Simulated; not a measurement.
# Br3Ge3Cu3, PBE: a self-consistent calculation at fixed positions

Program: an electronic-structure code (development build), plane waves with its own PAW datasets. The cell is a known structure type with other elements put in, then strained and with its atoms displaced. It was generated, and needn't be a real material.

## Input

Lengths are in Å, energies in eV and positions fractional. Keys for the starting density, mixing and convergence are left out.

```yaml
crystal:
  lattice:
    - [7.318782, -0.026761, -0.047896]
    - [-3.682567, 6.301798, 0.023117]
    - [-0.028932, -0.00058, 4.369407]
  atoms:
    - { symbol: Br, position: [0.212642, 0.984309, 0.513814] }
    - { symbol: Br, position: [0.723852, 0.760494, 0.51897] }
    - { symbol: Br, position: [0.996519, 0.217977, 0.512658] }
    - { symbol: Ge, position: [0.342953, 0.701918, 0.504868] }
    - { symbol: Ge, position: [0.679473, 0.34688, 0.568122] }
    - { symbol: Cu, position: [0.584051, 0.025888, 0.00489] }
    - { symbol: Cu, position: [0.399209, 0.403302, 0.026676] }
    - { symbol: Cu, position: [0.039961, 0.616123, 0.990765] }
    - { symbol: Ge, position: [0.973319, 0.996708, 0.977442] }
kpoints:
  mp_grid: { grid: [3, 3, 4], shift: [0.0, 0.5, 0.0] }
magnetization:
  spin_polarized: false
scf:
  occupations: { method: fermi_dirac }
  lower_state_search: "off"
hamiltonian:
  pseudopotentials: { kind: paw }
  xc: pbe
basis:
  ecutwfc: 420
```

## Result

- Free energy: -41104.0449 eV per cell, -4567.1161 eV per atom (its zero depends on the PAW datasets)
- Energy extrapolated to zero smearing: -41104.0022 eV per cell
- Valence electrons: 120
- k-points at the start of the run: 19
- Spin: not polarised

Electrons near each atom are the smooth valence density's integral over a sphere (radii in Å: Br 1.40, Ge 1.40, Cu 1.40). The spheres may overlap, only waves up to 11 Å⁻¹ are summed, and the values aren't ionic charges.

| Atom | Electrons |
|---|---|
| Br 1 | 6.11 |
| Br 2 | 6.14 |
| Br 3 | 6.12 |
| Ge 4 | 12.53 |
| Ge 5 | 12.41 |
| Cu 6 | 18.05 |
| Cu 7 | 18.02 |
| Cu 8 | 18.04 |
| Ge 9 | 12.65 |

Long-wave Fourier components of the smooth valence density, as its integral over the cell times exp(-iG·r), in electrons:

| h k l | d, Å | Re | Im |
|---|---|---|---|
| 1 -1 0 | 6.346 | -9.04 | 0.53 |
| 1 0 0 | 6.305 | -6.29 | -2.80 |
| 0 1 0 | 6.288 | -1.51 | 1.41 |
| 0 0 1 | 4.369 | 25.4 | 5.68 |
| 2 -1 0 | 3.659 | 8.83 | -16.0 |
| 1 -2 0 | 3.649 | 5.63 | 26.7 |
| 1 1 0 | 3.626 | 13.4 | 27.6 |
| 1 -1 -1 | 3.618 | -0.07 | 3.02 |
| 1 0 -1 | 3.611 | 10.4 | -6.46 |
| 0 1 -1 | 3.589 | 4.52 | -3.58 |
| 0 1 1 | 3.587 | 6.24 | -3.01 |
| 1 -1 1 | 3.580 | 7.69 | -3.73 |
| 1 0 1 | 3.572 | 0.20 | -0.25 |
| 2 -2 0 | 3.173 | 33.8 | 6.28 |

This state isn't known to be the ground state.
